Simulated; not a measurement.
# Cs2H4Ca, PBE: a self-consistent calculation at fixed positions

Program: an electronic-structure code (development build), plane waves with its own PAW datasets. The cell is a known structure type with other elements put in, at an estimated volume. It was generated, and needn't be a real material.

## Input

Lengths are in Å, energies in eV and positions fractional. Keys for the starting density, mixing and convergence are left out.

```yaml
crystal:
  lattice:
    - [0.0, 4.551268, 0.0]
    - [4.551268, 0.0, 0.0]
    - [2.275634, 2.275634, -7.503177]
  atoms:
    - { symbol: Cs, position: [0.3496, 0.3496, 0.3008] }
    - { symbol: Cs, position: [0.6504, 0.6504, 0.6992] }
    - { symbol: H, position: [0.1548, 0.1548, 0.6904] }
    - { symbol: H, position: [0.8452, 0.8452, 0.3096] }
    - { symbol: Ca, position: [0.0, 0.0, 0.0] }
    - { symbol: H, position: [0.5, 0.0, 0.0] }
    - { symbol: H, position: [0.0, 0.5, 0.0] }
kpoints:
  mp_grid: { grid: [4, 4, 3], shift: [0.5, 0.5, 0.5] }
magnetization:
  spin_polarized: false
scf:
  occupations: { method: fermi_dirac }
  lower_state_search: "off"
hamiltonian:
  pseudopotentials: { kind: paw }
  xc: pbe
basis:
  ecutwfc: 420
```

## Result

- Free energy: -13224.1835 eV per cell, -1889.1691 eV per atom (its zero depends on the PAW datasets)
- Energy extrapolated to zero smearing: -13224.1835 eV per cell
- Valence electrons: 32
- k-points at the start of the run: 16
- Spin: not polarised

Electrons near each atom are the smooth valence density's integral over a sphere (radii in Å: Cs 1.40, H 0.66, Ca 1.40). The spheres may overlap, only waves up to 11 Å⁻¹ are summed, and the values aren't ionic charges.

| Atom | Electrons |
|---|---|
| Cs 1 | 6.70 |
| Cs 2 | 6.70 |
| H 3 | 0.62 |
| H 4 | 0.62 |
| Ca 5 | 8.43 |
| H 6 | 0.65 |
| H 7 | 0.65 |

Long-wave Fourier components of the smooth valence density, as its integral over the cell times exp(-iG·r), in electrons:

| h k l | d, Å | Re | Im |
|---|---|---|---|
| 0 0 1 | 7.503 | 5.54 | 0.00 |
| 0 1 0 | 4.355 | 2.32 | 0.00 |
| 0 1 1 | 4.355 | 2.32 | 0.00 |
| 1 0 0 | 4.355 | 2.32 | 0.00 |
| 1 0 1 | 4.355 | 2.32 | 0.00 |
| 0 0 2 | 3.752 | 0.04 | 0.00 |
| 0 1 2 | 3.366 | 11.4 | 0.00 |
| 0 1 -1 | 3.366 | 11.4 | 0.00 |
| 1 0 2 | 3.366 | 11.4 | 0.00 |
| 1 0 -1 | 3.366 | 11.4 | 0.00 |
| 1 1 1 | 3.218 | 12.8 | 0.00 |
| 1 -1 0 | 3.218 | 12.8 | 0.00 |
| 1 1 0 | 2.958 | 1.43 | 0.00 |
| 1 1 2 | 2.958 | 1.43 | 0.00 |

This state isn't known to be the ground state.
